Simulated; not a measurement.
# Pt4Na2, PBE: a self-consistent calculation at fixed positions

Program: an electronic-structure code (development build), plane waves with its own PAW datasets. The cell is strained, with displaced atoms. It was generated, and needn't be a real material.

## Input

Lengths are in Å, energies in eV and positions fractional. Keys for the starting density, mixing and convergence are left out.

```yaml
crystal:
  lattice:
    - [0.062795, 3.705714, 3.538329]
    - [3.640292, -0.011739, 3.612864]
    - [3.613155, 3.753112, 0.015397]
  atoms:
    - { symbol: Pt, position: [0.480632, 0.491386, 0.535397] }
    - { symbol: Pt, position: [0.021732, 0.449516, 0.501484] }
    - { symbol: Pt, position: [0.486187, 0.489724, 0.011034] }
    - { symbol: Pt, position: [0.502684, 0.971623, 0.50947] }
    - { symbol: Na, position: [0.094088, 0.103417, 0.12876] }
    - { symbol: Na, position: [0.894811, 0.908185, 0.846767] }
kpoints:
  mp_grid: { grid: [5, 4, 4], shift: [0.0, 0.5, 0.5] }
magnetization:
  spin_polarized: false
scf:
  occupations: { method: fermi_dirac }
  lower_state_search: "off"
hamiltonian:
  pseudopotentials: { kind: paw }
  xc: pbe
basis:
  ecutwfc: 420
```

## Result

- Free energy: -53065.5798 eV per cell, -8844.2633 eV per atom (its zero depends on the PAW datasets)
- Energy extrapolated to zero smearing: -53065.5489 eV per cell
- Valence electrons: 90
- k-points at the start of the run: 40
- Spin: not polarised

Electrons near each atom are the smooth valence density's integral over a sphere (radii in Å: Pt 1.40, Na 1.40). The spheres may overlap, only waves up to 11 Å⁻¹ are summed, and the values aren't ionic charges.

| Atom | Electrons |
|---|---|
| Pt 1 | 17.32 |
| Pt 2 | 17.42 |
| Pt 3 | 17.38 |
| Pt 4 | 17.36 |
| Na 5 | 8.53 |
| Na 6 | 8.59 |

Long-wave Fourier components of the smooth valence density, as its integral over the cell times exp(-iG·r), in electrons:

| h k l | d, Å | Re | Im |
|---|---|---|---|
| 0 1 0 | 4.237 | -14.7 | -3.96 |
| 1 1 1 | 4.219 | 19.3 | 4.92 |
| 0 0 1 | 4.191 | -17.6 | 3.76 |
| 1 0 0 | 4.120 | -15.1 | -4.02 |
| 1 0 1 | 3.735 | 0.89 | -0.53 |
| 0 1 1 | 3.594 | 0.32 | 0.31 |
| 1 1 0 | 3.567 | 4.65 | -0.20 |
| 1 1 2 | 2.603 | -12.3 | -6.16 |
| 0 1 -1 | 2.601 | 11.3 | 0.69 |
| 1 -1 0 | 2.577 | 13.3 | 7.59 |
| 1 2 1 | 2.564 | -10.4 | -3.46 |
| 2 1 1 | 2.559 | -11.1 | -2.62 |
| 1 0 -1 | 2.500 | 11.3 | 2.64 |
| 1 0 2 | 2.245 | -23.4 | 1.09 |

This state isn't known to be the ground state.
